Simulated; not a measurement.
# Ag6Be2S6, LDA: a self-consistent calculation at fixed positions

Program: an electronic-structure code (development build), plane waves with its own PAW datasets. The cell is a known structure type with other elements put in, then strained and with its atoms displaced. It was generated, and needn't be a real material.

## Input

Lengths are in Å, energies in eV and positions fractional. Keys for the starting density, mixing and convergence are left out.

```yaml
crystal:
  lattice:
    - [5.217635, 3.014118, 2.819173]
    - [-5.211361, 3.00173, 2.820799]
    - [-0.007591, -5.98873, 2.790976]
  atoms:
    - { symbol: Ag, position: [0.480823, 0.25954, 0.914611] }
    - { symbol: Ag, position: [0.926007, 0.463882, 0.274485] }
    - { symbol: Ag, position: [0.271035, 0.913449, 0.46207] }
    - { symbol: Ag, position: [0.429136, 0.774081, 0.962713] }
    - { symbol: Ag, position: [0.764401, 0.971041, 0.413772] }
    - { symbol: Ag, position: [0.949838, 0.41417, 0.754533] }
    - { symbol: Be, position: [0.015357, 0.000472, 0.005284] }
    - { symbol: Be, position: [0.498493, 0.501454, 0.507528] }
    - { symbol: S, position: [0.582529, 0.25663, 0.26415] }
    - { symbol: S, position: [0.293385, 0.586657, 0.254762] }
    - { symbol: S, position: [0.25061, 0.276768, 0.585978] }
    - { symbol: S, position: [0.783113, 0.766134, 0.077341] }
    - { symbol: S, position: [0.766875, 0.08211, 0.798013] }
    - { symbol: S, position: [0.106487, 0.792725, 0.772686] }
kpoints:
  mp_grid: { grid: [3, 3, 3], shift: [0.5, 0.0, 0.0] }
magnetization:
  spin_polarized: false
scf:
  occupations: { method: fermi_dirac }
  lower_state_search: "off"
hamiltonian:
  pseudopotentials: { kind: paw }
  xc: lda
basis:
  ecutwfc: 420
```

## Result

- Free energy: -50142.3750 eV per cell, -3581.5982 eV per atom (its zero depends on the PAW datasets)
- Energy extrapolated to zero smearing: -50142.2543 eV per cell
- Valence electrons: 154
- k-points at the start of the run: 14
- Spin: not polarised

Electrons near each atom are the smooth valence density's integral over a sphere (radii in Å: Ag 1.40, Be 1.31, S 1.32). The spheres may overlap, only waves up to 11 Å⁻¹ are summed, and the values aren't ionic charges.

| Atom | Electrons |
|---|---|
| Ag 1 | 18.21 |
| Ag 2 | 18.08 |
| Ag 3 | 18.12 |
| Ag 4 | 18.22 |
| Ag 5 | 18.07 |
| Ag 6 | 18.07 |
| Be 7 | 1.88 |
| Be 8 | 1.67 |
| S 9 | 5.42 |
| S 10 | 5.36 |
| S 11 | 5.34 |
| S 12 | 5.40 |
| S 13 | 5.36 |
| S 14 | 5.43 |

Long-wave Fourier components of the smooth valence density, as its integral over the cell times exp(-iG·r), in electrons:

| h k l | d, Å | Re | Im |
|---|---|---|---|
| 1 0 0 | 6.172 | -1.77 | 2.88 |
| 0 1 0 | 6.168 | 2.52 | -0.84 |
| 0 0 1 | 6.132 | -0.34 | 0.04 |
| 1 -1 0 | 5.215 | -39.4 | 0.71 |
| 1 0 -1 | 5.205 | -35.1 | 3.15 |
| 0 1 -1 | 5.194 | -31.8 | 0.83 |
| 1 1 -1 | 3.979 | -1.67 | 0.31 |
| 1 -1 -1 | 3.976 | -1.16 | -0.62 |
| 1 -1 1 | 3.969 | 3.66 | -1.87 |
| 1 1 0 | 3.827 | -8.72 | -5.99 |
| 0 1 1 | 3.816 | -6.02 | -3.16 |
| 1 0 1 | 3.813 | -13.9 | -2.59 |
| 2 0 -1 | 3.166 | 38.2 | -12.9 |
| 2 -1 0 | 3.166 | -35.5 | 9.42 |

This state isn't known to be the ground state.
